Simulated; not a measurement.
# Au2SmSi2, PBE: a self-consistent calculation at fixed positions

Program: an electronic-structure code (development build), plane waves with its own PAW datasets. The cell is a known structure type with other elements put in, then strained and with its atoms displaced. It was generated, and needn't be a real material.

## Input

Lengths are in Å, energies in eV and positions fractional. Keys for the starting density, mixing and convergence are left out.

```yaml
crystal:
  lattice:
    - [0.000671, 4.177281, 0.001862]
    - [4.186242, 0.000671, 0.007826]
    - [2.084189, 2.086771, -4.935628]
  atoms:
    - { symbol: Au, position: [0.730772, 0.266169, 0.500348] }
    - { symbol: Au, position: [0.289723, 0.699841, 0.492795] }
    - { symbol: Sm, position: [0.999208, 0.017094, 0.991768] }
    - { symbol: Si, position: [0.347289, 0.366782, 0.240645] }
    - { symbol: Si, position: [0.670148, 0.597481, 0.760883] }
kpoints:
  mp_grid: { grid: [5, 5, 4], shift: [0.5, 0.0, 0.5] }
magnetization:
  spin_polarized: false
scf:
  occupations: { method: fermi_dirac }
  lower_state_search: "off"
hamiltonian:
  pseudopotentials: { kind: paw }
  xc: pbe
basis:
  ecutwfc: 420
```

## Result

- Free energy: -35812.2718 eV per cell, -7162.4544 eV per atom (its zero depends on the PAW datasets)
- Energy extrapolated to zero smearing: -35811.8792 eV per cell
- Valence electrons: 62
- k-points at the start of the run: 50
- Spin: not polarised

Electrons near each atom are the smooth valence density's integral over a sphere (radii in Å: Au 1.40, Sm 1.40, Si 1.40). The spheres may overlap, only waves up to 11 Å⁻¹ are summed, and the values aren't ionic charges.

| Atom | Electrons |
|---|---|
| Au 1 | 18.30 |
| Au 2 | 18.30 |
| Sm 3 | 13.77 |
| Si 4 | 3.88 |
| Si 5 | 3.83 |

Long-wave Fourier components of the smooth valence density, as its integral over the cell times exp(-iG·r), in electrons:

| h k l | d, Å | Re | Im |
|---|---|---|---|
| 0 0 1 | 4.940 | -18.6 | -0.04 |
| 0 1 0 | 3.860 | 2.07 | -2.11 |
| 0 1 1 | 3.849 | 14.4 | -0.08 |
| 1 0 0 | 3.849 | 3.56 | 0.51 |
| 1 0 1 | 3.846 | 11.8 | 0.62 |
| 1 1 1 | 2.957 | -12.5 | -1.81 |
| 1 -1 0 | 2.957 | -10.6 | 4.27 |
| 0 1 -1 | 2.593 | 11.7 | -0.77 |
| 1 0 -1 | 2.587 | 12.5 | -0.75 |
| 1 0 2 | 2.585 | 5.03 | 0.83 |
| 0 1 2 | 2.584 | 3.09 | -0.71 |
| 1 1 0 | 2.541 | 26.6 | 0.09 |
| 1 -1 1 | 2.539 | 25.7 | -1.66 |
| 1 -1 -1 | 2.535 | 24.5 | -2.97 |

This state isn't known to be the ground state.
